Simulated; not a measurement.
# Ga6Si4, PBE: a self-consistent calculation at fixed positions

Program: an electronic-structure code (development build), plane waves with its own PAW datasets. The cell is a known structure type with other elements put in, then strained and with its atoms displaced. It was generated, and needn't be a real material.

## Input

Lengths are in Å, energies in eV and positions fractional. Keys for the starting density, mixing and convergence are left out.

```yaml
crystal:
  lattice:
    - [6.715911, -0.046313, 0.092191]
    - [-0.046313, 6.58978, -0.173105]
    - [0.048711, -0.091463, 3.399945]
  atoms:
    - { symbol: Ga, position: [0.96656, 0.001956, 0.997442] }
    - { symbol: Ga, position: [0.474657, 0.509648, 0.015127] }
    - { symbol: Ga, position: [0.172288, 0.710514, 0.46719] }
    - { symbol: Ga, position: [0.31131, 0.138404, 0.499668] }
    - { symbol: Ga, position: [0.818117, 0.347101, 0.536185] }
    - { symbol: Ga, position: [0.669816, 0.834178, 0.469799] }
    - { symbol: Si, position: [0.389105, 0.905105, 0.02563] }
    - { symbol: Si, position: [0.086674, 0.396806, 0.971508] }
    - { symbol: Si, position: [0.607591, 0.126078, 0.951234] }
    - { symbol: Si, position: [0.879662, 0.580122, 0.012165] }
kpoints:
  mp_grid: { grid: [3, 3, 5], shift: [0.5, 0.5, 0.5] }
magnetization:
  spin_polarized: false
scf:
  occupations: { method: fermi_dirac }
  lower_state_search: "off"
hamiltonian:
  pseudopotentials: { kind: paw }
  xc: pbe
basis:
  ecutwfc: 420
```

## Result

- Free energy: -25233.6075 eV per cell, -2523.3607 eV per atom (its zero depends on the PAW datasets)
- Energy extrapolated to zero smearing: -25233.5295 eV per cell
- Valence electrons: 94
- k-points at the start of the run: 23
- Spin: not polarised

Electrons near each atom are the smooth valence density's integral over a sphere (radii in Å: Ga 1.40, Si 1.40). The spheres may overlap, only waves up to 11 Å⁻¹ are summed, and the values aren't ionic charges.

| Atom | Electrons |
|---|---|
| Ga 1 | 11.99 |
| Ga 2 | 11.99 |
| Ga 3 | 12.13 |
| Ga 4 | 12.32 |
| Ga 5 | 12.53 |
| Ga 6 | 12.17 |
| Si 7 | 4.07 |
| Si 8 | 3.99 |
| Si 9 | 3.87 |
| Si 10 | 4.17 |

Long-wave Fourier components of the smooth valence density, as its integral over the cell times exp(-iG·r), in electrons:

| h k l | d, Å | Re | Im |
|---|---|---|---|
| 1 0 0 | 6.713 | 0.32 | 0.79 |
| 0 1 0 | 6.582 | 3.49 | 2.67 |
| 1 -1 0 | 4.731 | 4.19 | -0.67 |
| 1 1 0 | 4.670 | 8.31 | -2.76 |
| 0 0 1 | 3.395 | -12.9 | -2.05 |
| 2 0 0 | 3.357 | -4.40 | 5.05 |
| 0 2 0 | 3.291 | 2.80 | 2.03 |
| 0 1 -1 | 3.085 | -8.97 | -1.39 |
| 1 0 1 | 3.064 | -2.48 | 2.87 |
| 2 -1 0 | 3.006 | -24.3 | -1.91 |
| 1 0 -1 | 2.997 | 2.33 | -0.80 |
| 2 1 0 | 2.975 | 19.3 | -0.24 |
| 1 -2 0 | 2.970 | 22.5 | -0.04 |
| 0 1 1 | 2.955 | 2.22 | -2.54 |

This state isn't known to be the ground state.
